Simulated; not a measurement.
# Ni2LiSn, r2SCAN: a self-consistent calculation at fixed positions

Program: an electronic-structure code (development build), plane waves with its own PAW datasets. The cell is strained, with displaced atoms. It was generated, and needn't be a real material.

## Input

Lengths are in Å, energies in eV and positions fractional. Keys for the starting density, mixing and convergence are left out.

```yaml
crystal:
  lattice:
    - [0.033102, 3.012958, 3.024217]
    - [3.080293, -0.021423, 3.078742]
    - [3.020874, 3.008064, 0.037996]
  atoms:
    - { symbol: Ni, position: [0.253932, 0.276735, 0.224349] }
    - { symbol: Ni, position: [0.779105, 0.73379, 0.750575] }
    - { symbol: Li, position: [0.518451, 0.474136, 0.514948] }
    - { symbol: Sn, position: [0.000378, 0.027364, 0.987717] }
kpoints:
  mp_grid: { grid: [5, 5, 5], shift: [0.5, 0.5, 0.0] }
magnetization:
  spin_polarized: false
scf:
  occupations: { method: fermi_dirac, width: 0.0673 }
  lower_state_search: "off"
hamiltonian:
  pseudopotentials: { kind: paw }
  xc: r2scan
basis:
  ecutwfc: 500
```

## Result

- Free energy: -17935.0947 eV per cell, -4483.7737 eV per atom (its zero depends on the PAW datasets)
- Energy extrapolated to zero smearing: -17935.0728 eV per cell
- Valence electrons: 53
- k-points at the start of the run: 63
- Spin: not polarised

Electrons near each atom are the smooth valence density's integral over a sphere (radii in Å: Ni 1.38, Li 1.40, Sn 1.40). The spheres may overlap, only waves up to 11 Å⁻¹ are summed, and the values aren't ionic charges.

| Atom | Electrons |
|---|---|
| Ni 1 | 17.62 |
| Ni 2 | 17.62 |
| Li 3 | 3.10 |
| Sn 4 | 12.55 |

Long-wave Fourier components of the smooth valence density, as its integral over the cell times exp(-iG·r), in electrons:

| h k l | d, Å | Re | Im |
|---|---|---|---|
| 0 1 0 | 3.550 | 3.15 | -1.81 |
| 1 1 1 | 3.516 | 6.35 | -0.75 |
| 1 0 0 | 3.466 | 9.41 | -0.02 |
| 0 0 1 | 3.458 | 9.47 | 1.09 |
| 0 1 1 | 3.033 | -17.3 | -1.92 |
| 1 1 0 | 3.031 | -17.2 | 2.41 |
| 1 0 1 | 3.021 | -17.0 | 0.90 |
| 1 2 1 | 2.178 | 29.4 | -3.39 |
| 1 -1 0 | 2.150 | 28.8 | -1.00 |
| 0 1 -1 | 2.146 | 28.5 | -3.43 |
| 2 1 1 | 2.134 | 28.8 | -4.36 |
| 1 1 2 | 2.131 | 29.1 | 0.13 |
| 1 0 -1 | 2.112 | 28.7 | -4.46 |
| 0 2 1 | 1.849 | 6.76 | -1.50 |

This state isn't known to be the ground state.
